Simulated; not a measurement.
# LaCo2B2, PBE: a self-consistent calculation at fixed positions

Program: an electronic-structure code (development build), plane waves with its own PAW datasets. The cell matches entry 1510997 of the Crystallography Open Database, at 0.983 times its volume per atom.

## Input

Lengths are in Å, energies in eV and positions fractional. Keys for the starting density, mixing and convergence are left out.

```yaml
crystal:
  lattice:
    - [0.0, 3.597751, 0.0]
    - [3.597751, 0.0, 0.0]
    - [1.798876, 1.798876, -5.08205]
  atoms:
    - { symbol: La, position: [0.0, 0.0, 0.0] }
    - { symbol: Co, position: [0.75, 0.25, 0.5] }
    - { symbol: Co, position: [0.25, 0.75, 0.5] }
    - { symbol: B, position: [0.375, 0.375, 0.25] }
    - { symbol: B, position: [0.625, 0.625, 0.75] }
kpoints:
  mp_grid: { grid: [5, 5, 4], shift: [0.0, 0.0, 0.0] }
magnetization:
  spin_polarized: false
scf:
  occupations: { method: fermi_dirac }
  lower_state_search: "off"
hamiltonian:
  pseudopotentials: { kind: paw }
  xc: pbe
basis:
  ecutwfc: 420
```

## Result

- Free energy: -16815.3219 eV per cell, -3363.0644 eV per atom (its zero depends on the PAW datasets)
- Energy extrapolated to zero smearing: -16815.2691 eV per cell
- Valence electrons: 51
- k-points at the start of the run: 33
- Spin: not polarised

Electrons near each atom are the smooth valence density's integral over a sphere (radii in Å: La 1.40, Co 1.39, B 1.15). The spheres may overlap, only waves up to 11 Å⁻¹ are summed, and the values aren't ionic charges.

| Atom | Electrons |
|---|---|
| La 1 | 8.42 |
| Co 2 | 16.97 |
| Co 3 | 16.97 |
| B 4 | 2.72 |
| B 5 | 2.72 |

Long-wave Fourier components of the smooth valence density, as its integral over the cell times exp(-iG·r), in electrons:

| h k l | d, Å | Re | Im |
|---|---|---|---|
| 0 0 1 | 5.082 | -22.9 | 0.00 |
| 0 1 1 | 3.392 | 2.59 | 0.00 |
| 1 0 1 | 3.392 | 2.59 | 0.00 |
| 0 1 0 | 3.392 | 2.59 | 0.00 |
| 1 0 0 | 3.392 | 2.59 | 0.00 |
| 1 1 1 | 2.544 | -18.0 | 0.00 |
| 1 -1 0 | 2.544 | -18.0 | 0.00 |
| 0 0 2 | 2.541 | 23.6 | 0.00 |
| 0 1 2 | 2.466 | 3.97 | 0.00 |
| 0 1 -1 | 2.466 | 3.97 | 0.00 |
| 1 0 2 | 2.466 | 3.97 | 0.00 |
| 1 0 -1 | 2.466 | 3.97 | 0.00 |
| 1 1 0 | 2.275 | 23.3 | 0.00 |
| 1 1 2 | 2.275 | 23.3 | 0.00 |

This state isn't known to be the ground state.
